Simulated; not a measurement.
# P2O7Cu2, PBE: a self-consistent calculation at fixed positions

Program: an electronic-structure code (development build), plane waves with its own PAW datasets. The cell matches entry 1538528 of the Crystallography Open Database, at 0.971 times its volume per atom.

## Input

Lengths are in Å, energies in eV and positions fractional. Keys for the starting density, mixing and convergence are left out.

```yaml
crystal:
  lattice:
    - [3.37996498, 4.01912344, 0.0]
    - [3.37996498, -4.01912344, 0.0]
    - [1.46394517, 0.0, -4.28803538]
  atoms:
    - { symbol: P, position: [0.1998, 0.1998, 0.0883] }
    - { symbol: P, position: [0.8002, 0.8002, 0.9117] }
    - { symbol: O, position: [0.0, 0.0, 0.0] }
    - { symbol: O, position: [0.3568, 0.0502, 0.2708] }
    - { symbol: O, position: [0.9498, 0.6432, 0.7292] }
    - { symbol: O, position: [0.6432, 0.9498, 0.7292] }
    - { symbol: O, position: [0.0502, 0.3568, 0.2708] }
    - { symbol: O, position: [0.3759, 0.3759, 0.7839] }
    - { symbol: O, position: [0.6241, 0.6241, 0.2161] }
    - { symbol: Cu, position: [0.3122, 0.6878, 0.5] }
    - { symbol: Cu, position: [0.6878, 0.3122, 0.5] }
  symmetry: { detect: false, time_reversal: true }
kpoints:
  mp_grid: { grid: [4, 4, 4], shift: [0.0, 0.0, 0.0] }
magnetization:
  spin_polarized: true
scf:
  occupations: { method: fermi_dirac }
  lower_state_search: "off"
hamiltonian:
  pseudopotentials: { kind: paw }
  xc: pbe
basis:
  ecutwfc: 420
```

## Result

- Free energy: -18733.0254 eV per cell, -1703.0023 eV per atom (its zero depends on the PAW datasets)
- Energy extrapolated to zero smearing: -18733.0147 eV per cell
- Valence electrons: 90
- k-points at the start of the run: 36
- Spin: collinear
- Total spin moment of the cell: about 0.0 μB

Electrons near each atom are the smooth valence density's integral over a sphere (radii in Å: P 1.39, O 0.95, Cu 1.40). The spheres may overlap, only waves up to 11 Å⁻¹ are summed, and the values aren't ionic charges. The spin moments are the program's own, from other spheres that don't overlap.

| Atom | Electrons | Spin moment, μB |
|---|---|---|
| P 1 | 10.55 | 0.00 |
| P 2 | 10.55 | 0.00 |
| O 3 | 6.19 | 0.00 |
| O 4 | 5.96 | -0.06 |
| O 5 | 5.96 | -0.06 |
| O 6 | 5.96 | 0.06 |
| O 7 | 5.96 | 0.06 |
| O 8 | 5.97 | 0.00 |
| O 9 | 5.97 | 0.00 |
| Cu 10 | 18.87 | -0.63 |
| Cu 11 | 18.87 | 0.63 |

Long-wave Fourier components of the smooth valence density, as its integral over the cell times exp(-iG·r), in electrons:

| h k l | d, Å | Re | Im |
|---|---|---|---|
| 0 1 0 | 5.006 | -9.65 | 0.00 |
| 1 0 0 | 5.006 | -9.65 | 0.00 |
| 0 0 1 | 4.288 | -23.3 | 0.00 |
| 1 -1 0 | 4.019 | -9.56 | 0.00 |
| 0 1 1 | 3.760 | 9.80 | 0.00 |
| 1 0 1 | 3.760 | 9.80 | 0.00 |
| 1 1 0 | 3.199 | 15.8 | 0.00 |
| 1 1 1 | 3.086 | -44.7 | 0.00 |
| 1 -1 1 | 2.932 | 29.7 | 0.00 |
| 1 -1 -1 | 2.932 | 29.7 | 0.00 |
| 0 1 -1 | 2.913 | 19.2 | 0.00 |
| 1 0 -1 | 2.913 | 19.2 | 0.00 |
| 0 2 0 | 2.503 | -11.8 | 0.00 |
| 2 0 0 | 2.503 | -11.8 | 0.00 |

This state isn't known to be the ground state.
